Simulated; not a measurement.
# ReBr6K2, PBE with spin-orbit coupling: a self-consistent calculation at fixed positions

Program: an electronic-structure code (development build), plane waves with its own PAW datasets. The cell is strained, with displaced atoms. It was generated, and needn't be a real material.

## Input

Lengths are in Å, energies in eV and positions fractional. Keys for the starting density, mixing and convergence are left out.

```yaml
crystal:
  lattice:
    - [-0.059968, 5.02497, 4.952614]
    - [5.376801, -0.118149, 5.010795]
    - [5.477588, 5.183938, -0.218936]
  atoms:
    - { symbol: Re, position: [0.01046, 0.012381, 0.973475] }
    - { symbol: Br, position: [0.76269, 0.233989, 0.236554] }
    - { symbol: Br, position: [0.235501, 0.770454, 0.241677] }
    - { symbol: Br, position: [0.222608, 0.777495, 0.765087] }
    - { symbol: Br, position: [0.774583, 0.229542, 0.74962] }
    - { symbol: Br, position: [0.229879, 0.243269, 0.759821] }
    - { symbol: Br, position: [0.767974, 0.770816, 0.228573] }
    - { symbol: K, position: [0.244917, 0.244237, 0.254173] }
    - { symbol: K, position: [0.751344, 0.769767, 0.742898] }
kpoints:
  mp_grid: { grid: [3, 3, 3], shift: [0.5, 0.0, 0.5] }
magnetization:
  noncollinear: true
  spin_orbit: true
scf:
  occupations: { method: fermi_dirac, width: 0.0392 }
hamiltonian:
  pseudopotentials: { kind: paw_fr }
  xc: pbe
basis:
  ecutwfc: 420
```

## Result

- Free energy: -30679.5582 eV per cell, -3408.8398 eV per atom (its zero depends on the PAW datasets)
- Energy extrapolated to zero smearing: -30679.5370 eV per cell
- Valence electrons: 75
- k-points at the start of the run: 14
- Spin: spinor wavefunctions, with every site's spin moment under 0.01 μB

Electrons near each atom are the smooth valence density's integral over a sphere (radii in Å: Re 1.40, Br 1.40, K 1.40). The spheres may overlap, only waves up to 11 Å⁻¹ are summed, and the values aren't ionic charges.

| Atom | Electrons |
|---|---|
| Re 1 | 13.77 |
| Br 2 | 6.09 |
| Br 3 | 6.11 |
| Br 4 | 6.18 |
| Br 5 | 6.21 |
| Br 6 | 6.26 |
| Br 7 | 6.15 |
| K 8 | 7.78 |
| K 9 | 7.78 |

Long-wave Fourier components of the smooth valence density, as the integral over the cell of the density times exp(-iG·r), in electrons:

| h k l | d, Å | Re | Im |
|---|---|---|---|
| 0 0 1 | 6.228 | 14.5 | 1.98 |
| 0 1 0 | 6.074 | 17.8 | -1.08 |
| 1 0 0 | 5.969 | 17.0 | -0.72 |
| 1 1 1 | 5.880 | 14.1 | 0.28 |
| 0 1 1 | 5.455 | 8.78 | 2.23 |
| 1 0 1 | 5.158 | 8.31 | 1.84 |
| 1 1 0 | 5.084 | 8.46 | -1.10 |
| 1 0 -1 | 3.776 | 13.8 | -2.93 |
| 1 1 2 | 3.760 | 13.6 | 1.83 |
| 1 -1 0 | 3.736 | 14.2 | 0.79 |
| 0 1 -1 | 3.722 | 13.6 | -2.45 |
| 1 2 1 | 3.664 | 13.8 | -0.77 |
| 2 1 1 | 3.527 | 13.6 | 0.06 |
| 0 1 2 | 3.303 | 6.68 | 2.41 |

A later search on this cell and these settings reached a state 46 meV per atom lower, so the state above isn't the ground state.
